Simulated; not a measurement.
# Al7N8, PBE: a self-consistent calculation at fixed positions

Program: an electronic-structure code (development build), plane waves with its own PAW datasets. The cell is a crystal's, with a point defect. It was generated, and needn't be a real material.

## Input

Lengths are in Å, energies in eV and positions fractional. Keys for the starting density, mixing and convergence are left out.

```yaml
crystal:
  lattice:
    - [0.0, 4.37021479, 4.37021479]
    - [4.37021479, 0.0, 4.37021479]
    - [4.37021479, 4.37021479, 0.0]
  atoms:
    - { symbol: Al, position: [0.0, 0.0, 0.5] }
    - { symbol: Al, position: [0.0, 0.5, 0.0] }
    - { symbol: Al, position: [0.0, 0.5, 0.5] }
    - { symbol: Al, position: [0.5, 0.0, 0.0] }
    - { symbol: Al, position: [0.5, 0.0, 0.5] }
    - { symbol: Al, position: [0.5, 0.5, 0.0] }
    - { symbol: Al, position: [0.5, 0.5, 0.5] }
    - { symbol: "N", position: [0.127098469, 0.127098469, 0.127098469], spin: 0.5 }
    - { symbol: "N", position: [0.127098469, 0.127098469, 0.618704592], spin: 0.5 }
    - { symbol: "N", position: [0.127098469, 0.618704592, 0.127098469], spin: 0.5 }
    - { symbol: "N", position: [0.125, 0.625, 0.625] }
    - { symbol: "N", position: [0.618704592, 0.127098469, 0.127098469], spin: 0.5 }
    - { symbol: "N", position: [0.625, 0.125, 0.625] }
    - { symbol: "N", position: [0.625, 0.625, 0.125] }
    - { symbol: "N", position: [0.625, 0.625, 0.625] }
kpoints:
  mp_grid: { grid: [4, 4, 4], shift: [0.0, 0.0, 0.0] }
magnetization:
  spin_polarized: true
scf:
  occupations: { method: fermi_dirac }
hamiltonian:
  pseudopotentials: { kind: paw }
  xc: pbe
basis:
  ecutwfc: 420
total_charge: -1
```

## Result

- Free energy: -6840.6857 eV per cell, -456.0457 eV per atom (its zero depends on the PAW datasets)
- Energy extrapolated to zero smearing: -6840.6665 eV per cell
- Valence electrons: 62
- k-points at the start of the run: 8
- Spin: collinear
- Total spin moment of the cell: about 2.0 μB

Electrons near each atom are the smooth valence density's integral over a sphere (radii in Å: Al 1.40, N 1.02). The spheres may overlap, only waves up to 11 Å⁻¹ are summed, and the values aren't ionic charges. The spin moments are the program's own, from other spheres that don't overlap.

| Atom | Electrons | Spin moment, μB |
|---|---|---|
| Al 1 | 3.52 | 0.00 |
| Al 2 | 3.52 | 0.00 |
| Al 3 | 3.52 | 0.00 |
| Al 4 | 3.52 | 0.00 |
| Al 5 | 3.52 | 0.00 |
| Al 6 | 3.52 | 0.00 |
| Al 7 | 3.49 | 0.00 |
| N 8 | 4.97 | 0.37 |
| N 9 | 4.97 | 0.37 |
| N 10 | 4.97 | 0.37 |
| N 11 | 5.20 | 0.00 |
| N 12 | 4.97 | 0.37 |
| N 13 | 5.20 | 0.00 |
| N 14 | 5.20 | 0.00 |
| N 15 | 5.20 | 0.00 |

Long-wave Fourier components of the smooth valence density, as its integral over the cell times exp(-iG·r), in electrons:

| h k l | d, Å | Re | Im |
|---|---|---|---|
| 0 0 1 | 5.046 | -1.81 | -0.27 |
| 0 1 0 | 5.046 | -1.81 | -0.27 |
| 1 0 0 | 5.046 | -1.81 | -0.27 |
| 1 1 1 | 5.046 | -1.81 | 0.27 |
| 0 1 1 | 4.370 | -1.73 | 0.00 |
| 1 0 1 | 4.370 | -1.73 | 0.00 |
| 1 1 0 | 4.370 | -1.73 | 0.00 |
| 0 1 -1 | 3.090 | -0.53 | 0.00 |
| 1 0 -1 | 3.090 | -0.53 | 0.00 |
| 1 1 2 | 3.090 | -0.53 | 0.00 |
| 1 2 1 | 3.090 | -0.53 | 0.00 |
| 1 -1 0 | 3.090 | -0.53 | 0.00 |
| 2 1 1 | 3.090 | -0.53 | 0.00 |
| 0 1 2 | 2.635 | -0.19 | 0.16 |

This state isn't known to be the ground state.
